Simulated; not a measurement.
# Ba3Cd2Sb4, LDA: a self-consistent calculation at fixed positions

Program: an electronic-structure code (development build), plane waves with its own PAW datasets. The cell is a known structure type with other elements put in, at an estimated volume, with no exact symmetry. It was generated, and needn't be a real material.

## Input

Lengths are in Å, energies in eV and positions fractional. Keys for the starting density, mixing and convergence are left out.

```yaml
crystal:
  lattice:
    - [0.07031177, 4.79268361, -0.008224]
    - [8.66742866, -2.26752559, 0.08193972]
    - [2.7728412, 0.05398071, -6.93022464]
  atoms:
    - { symbol: Ba, position: [0.132891, 0.275892, 0.415493] }
    - { symbol: Ba, position: [0.849852, 0.717913, 0.590357] }
    - { symbol: Ba, position: [0.990891, 0.996614, 0.993408] }
    - { symbol: Cd, position: [0.322254, 0.671788, 0.962206] }
    - { symbol: Cd, position: [0.664002, 0.335718, 0.029935] }
    - { symbol: Sb, position: [0.225053, 0.422172, 0.806005] }
    - { symbol: Sb, position: [0.779838, 0.587937, 0.177982] }
    - { symbol: Sb, position: [0.521349, 0.995696, 0.681559] }
    - { symbol: Sb, position: [0.526233, 0.999984, 0.323223] }
kpoints:
  mp_grid: { grid: [4, 3, 3], shift: [0.5, 0.0, 0.5] }
magnetization:
  spin_polarized: false
scf:
  occupations: { method: fermi_dirac }
  lower_state_search: "off"
hamiltonian:
  pseudopotentials: { kind: paw }
  xc: lda
basis:
  ecutwfc: 420
```

## Result

- Free energy: -58924.9411 eV per cell, -6547.2157 eV per atom (its zero depends on the PAW datasets)
- Energy extrapolated to zero smearing: -58924.9172 eV per cell
- Valence electrons: 130
- k-points at the start of the run: 18
- Spin: not polarised

Electrons near each atom are the smooth valence density's integral over a sphere (radii in Å: Ba 1.40, Cd 1.40, Sb 1.40). The spheres may overlap, only waves up to 11 Å⁻¹ are summed, and the values aren't ionic charges.

| Atom | Electrons |
|---|---|
| Ba 1 | 7.37 |
| Ba 2 | 7.38 |
| Ba 3 | 7.41 |
| Cd 4 | 18.85 |
| Cd 5 | 18.82 |
| Sb 6 | 13.24 |
| Sb 7 | 13.24 |
| Sb 8 | 13.31 |
| Sb 9 | 13.28 |

Long-wave Fourier components of the smooth valence density, as its integral over the cell times exp(-iG·r), in electrons:

| h k l | d, Å | Re | Im |
|---|---|---|---|
| 0 1 0 | 8.107 | -9.51 | 1.70 |
| 0 0 1 | 6.955 | 29.3 | 2.17 |
| 0 1 1 | 6.592 | -30.6 | 0.50 |
| 1 0 0 | 4.628 | -21.4 | 3.55 |
| 1 -1 0 | 4.562 | -18.8 | 3.25 |
| 0 1 -1 | 4.528 | -24.4 | 1.90 |
| 0 2 1 | 4.234 | -17.8 | 0.99 |
| 1 0 1 | 4.059 | 17.6 | -1.31 |
| 0 2 0 | 4.053 | 12.2 | 0.50 |
| 1 -1 -1 | 4.000 | 15.8 | -3.14 |
| 0 1 2 | 3.723 | -5.40 | 1.34 |
| 1 0 -1 | 3.675 | -25.1 | -0.40 |
| 1 -1 1 | 3.653 | -24.1 | -4.20 |
| 1 1 0 | 3.632 | -6.78 | 3.78 |

This state isn't known to be the ground state.
